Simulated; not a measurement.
# Ba4Ge2Mn2N2, a composed functional: a self-consistent calculation at fixed positions

Program: an electronic-structure code (development build), plane waves with its own PAW datasets. The cell is a known structure type with other elements put in, at an estimated volume. It was generated, and needn't be a real material.

## Input

Lengths are in Å, energies in eV and positions fractional. Keys for the starting density, mixing and convergence are left out.

```yaml
crystal:
  lattice:
    - [7.06060096, 0.0, 0.0]
    - [0.0, 4.10058335, 0.0]
    - [-2.93406038, 0.0, 8.58436188]
  atoms:
    - { symbol: Ba, position: [0.7962, 0.25, 0.0384] }
    - { symbol: Ba, position: [0.2038, 0.75, 0.9616] }
    - { symbol: Ba, position: [0.8108, 0.25, 0.6173] }
    - { symbol: Ba, position: [0.1892, 0.75, 0.3827] }
    - { symbol: Ge, position: [0.3403, 0.25, 0.7034] }
    - { symbol: Ge, position: [0.6597, 0.75, 0.2966] }
    - { symbol: Mn, position: [0.4609, 0.25, 0.2464] }
    - { symbol: Mn, position: [0.5391, 0.75, 0.7536] }
    - { symbol: "N", position: [0.185, 0.25, 0.174] }
    - { symbol: "N", position: [0.815, 0.75, 0.826] }
kpoints:
  mp_grid: { grid: [3, 5, 2], shift: [0.0, 0.5, 0.5] }
magnetization:
  spin_polarized: false
scf:
  occupations: { method: fermi_dirac }
  lower_state_search: "off"
hamiltonian:
  pseudopotentials: { kind: paw }
  xc: { exchange: r2scan, correlation: pbesol }
basis:
  ecutwfc: 500
```

## Result

- Free energy: -41105.5297 eV per cell, -4110.5530 eV per atom (its zero depends on the PAW datasets)
- Energy extrapolated to zero smearing: -41105.3940 eV per cell
- Valence electrons: 108
- k-points at the start of the run: 9
- Spin: not polarised

Electrons near each atom are the smooth valence density's integral over a sphere (radii in Å: Ba 1.40, Ge 1.40, Mn 1.40, N 1.02). The spheres may overlap, only waves up to 11 Å⁻¹ are summed, and the values aren't ionic charges.

| Atom | Electrons |
|---|---|
| Ba 1 | 7.45 |
| Ba 2 | 7.45 |
| Ba 3 | 7.41 |
| Ba 4 | 7.41 |
| Ge 5 | 13.07 |
| Ge 6 | 13.07 |
| Mn 7 | 14.79 |
| Mn 8 | 14.79 |
| N 9 | 4.84 |
| N 10 | 4.84 |

Long-wave Fourier components of the smooth valence density, as its integral over the cell times exp(-iG·r), in electrons:

| h k l | d, Å | Re | Im |
|---|---|---|---|
| 0 0 1 | 8.584 | 1.38 | 0.00 |
| 1 0 0 | 6.681 | -26.9 | 0.00 |
| 1 0 -1 | 6.364 | 4.80 | 0.00 |
| 1 0 1 | 4.600 | 5.87 | 0.00 |
| 1 0 -2 | 4.298 | 37.7 | 0.00 |
| 0 0 2 | 4.292 | -37.9 | 0.00 |
| 0 1 1 | 3.700 | -5.51 | 0.00 |
| 0 1 -1 | 3.700 | 5.51 | 0.00 |
| 2 0 -1 | 3.522 | 14.0 | 0.00 |
| 1 1 0 | 3.495 | -13.9 | 0.00 |
| 1 -1 0 | 3.495 | 13.9 | 0.00 |
| 1 1 -1 | 3.447 | -5.90 | 0.00 |
| 1 -1 -1 | 3.447 | 5.90 | 0.00 |
| 2 0 0 | 3.341 | -7.21 | 0.00 |

This state isn't known to be the ground state.
